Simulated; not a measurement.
# Li4Ge2Zr, PBE: a self-consistent calculation at fixed positions

Program: an electronic-structure code (development build), plane waves with its own PAW datasets. The cell is strained, with displaced atoms. It was generated, and needn't be a real material.

## Input

Lengths are in Å, energies in eV and positions fractional. Keys for the starting density, mixing and convergence are left out.

```yaml
crystal:
  lattice:
    - [4.719409, -0.057661, 0.321086]
    - [-2.409641, 4.224528, -0.121181]
    - [-1.964162, 1.485744, 6.287344]
  atoms:
    - { symbol: Li, position: [0.795478, 0.203546, 0.373743] }
    - { symbol: Li, position: [0.243859, 0.80797, 0.654507] }
    - { symbol: Li, position: [0.917761, 0.074343, 0.771212] }
    - { symbol: Li, position: [0.065451, 0.911526, 0.217751] }
    - { symbol: Ge, position: [0.638682, 0.359292, 0.902001] }
    - { symbol: Ge, position: [0.334117, 0.605513, 0.089481] }
    - { symbol: Zr, position: [0.489133, 0.480845, 0.493469] }
kpoints:
  mp_grid: { grid: [5, 5, 3], shift: [0.5, 0.5, 0.5] }
magnetization:
  spin_polarized: false
scf:
  occupations: { method: fermi_dirac }
  lower_state_search: "off"
hamiltonian:
  pseudopotentials: { kind: paw }
  xc: pbe
basis:
  ecutwfc: 420
```

## Result

- Free energy: -13592.0590 eV per cell, -1941.7227 eV per atom (its zero depends on the PAW datasets)
- Energy extrapolated to zero smearing: -13591.9768 eV per cell
- Valence electrons: 52
- k-points at the start of the run: 38
- Spin: not polarised

Electrons near each atom are the smooth valence density's integral over a sphere (radii in Å: Li 1.40, Ge 1.40, Zr 1.40). The spheres may overlap, only waves up to 11 Å⁻¹ are summed, and the values aren't ionic charges.

| Atom | Electrons |
|---|---|
| Li 1 | 2.78 |
| Li 2 | 2.78 |
| Li 3 | 2.67 |
| Li 4 | 2.63 |
| Ge 5 | 12.78 |
| Ge 6 | 12.81 |
| Zr 7 | 10.04 |

Long-wave Fourier components of the smooth valence density, as its integral over the cell times exp(-iG·r), in electrons:

| h k l | d, Å | Re | Im |
|---|---|---|---|
| 0 0 1 | 6.391 | 8.57 | 0.48 |
| 0 1 0 | 4.080 | -18.6 | -2.60 |
| 1 0 0 | 4.064 | -16.1 | -1.55 |
| 1 -1 -1 | 3.959 | -18.0 | 1.42 |
| 1 -1 0 | 3.955 | 2.75 | 0.05 |
| 0 1 1 | 3.872 | 1.62 | 1.32 |
| 1 0 -1 | 3.574 | 5.35 | 0.33 |
| 1 0 1 | 3.301 | -11.2 | -2.07 |
| 0 0 2 | 3.196 | 9.37 | 0.77 |
| 0 1 -1 | 3.124 | -12.6 | -1.06 |
| 1 -1 -2 | 2.980 | -11.6 | 0.96 |
| 1 -1 1 | 2.974 | 2.94 | -0.64 |
| 0 1 2 | 2.860 | 2.15 | -0.90 |
| 1 0 -2 | 2.626 | 5.27 | 0.58 |

This state isn't known to be the ground state.
